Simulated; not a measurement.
# Os2Ge4, a composed functional: a self-consistent calculation at fixed positions

Program: an electronic-structure code (development build), plane waves with its own PAW datasets. The cell is a slab in vacuum. It was generated, and needn't be a real material.

## Input

Lengths are in Å, energies in eV and positions fractional. Keys for the starting density, mixing and convergence are left out.

```yaml
crystal:
  lattice:
    - [3.55448, 0.0, 0.0]
    - [0.10826, -7.900981, 0.0]
    - [0.0, 0.0, 20.01282375]
  atoms:
    - { symbol: Os, position: [0.777338, 0.869882, 0.49487887] }
    - { symbol: Os, position: [0.27831, 0.242734, 0.45192925] }
    - { symbol: Ge, position: [0.719189, 0.524432, 0.42472767] }
    - { symbol: Ge, position: [0.26653, 0.5867, 0.51402637] }
    - { symbol: Ge, position: [0.780146, 0.213379, 0.55581904] }
    - { symbol: Ge, position: [0.236115, 0.023098, 0.57527233] }
kpoints:
  mp_grid: { grid: [5, 3, 1], shift: [0.0, 0.0, 0.0] }
magnetization:
  spin_polarized: false
scf:
  occupations: { method: methfessel_paxton, width: 0.1408 }
  lower_state_search: "off"
hamiltonian:
  pseudopotentials: { kind: paw }
  xc: { exchange: pbe, correlation: lda }
efield:
  axis: 3
  dipole_correction: true
basis:
  ecutwfc: 420
```

## Result

- Free energy: -40261.5359 eV per cell, -6710.2560 eV per atom (its zero depends on the PAW datasets)
- Energy extrapolated to zero smearing: -40261.5349 eV per cell
- Valence electrons: 88
- k-points at the start of the run: 8
- Spin: not polarised

Electrons near each atom are the smooth valence density's integral over a sphere (radii in Å: Os 1.40, Ge 1.40). The spheres may overlap, only waves up to 11 Å⁻¹ are summed, and the values aren't ionic charges.

| Atom | Electrons |
|---|---|
| Os 1 | 14.42 |
| Os 2 | 14.38 |
| Ge 3 | 12.76 |
| Ge 4 | 12.78 |
| Ge 5 | 13.04 |
| Ge 6 | 13.07 |

Long-wave Fourier components of the smooth valence density, as its integral over the cell times exp(-iG·r), in electrons:

| h k l | d, Å | Re | Im |
|---|---|---|---|
| 0 0 1 | 20.013 | -82.2 | 0.77 |
| 0 0 2 | 10.006 | 66.7 | -1.45 |
| 0 1 0 | 7.901 | 2.56 | -9.78 |
| 0 1 1 | 7.349 | -0.76 | 19.4 |
| 0 1 -1 | 7.349 | -3.86 | -2.86 |
| 0 0 3 | 6.671 | -45.2 | 1.97 |
| 0 1 2 | 6.201 | -0.96 | -23.3 |
| 0 1 -2 | 6.201 | 4.19 | 14.9 |
| 0 1 3 | 5.097 | 2.13 | 20.2 |
| 0 1 -3 | 5.097 | -3.38 | -23.5 |
| 0 0 4 | 5.003 | 23.0 | -2.30 |
| 0 1 4 | 4.227 | -2.48 | -11.0 |
| 0 1 -4 | 4.227 | 1.55 | 26.9 |
| 0 0 5 | 4.003 | -4.28 | 2.41 |

This state isn't known to be the ground state.
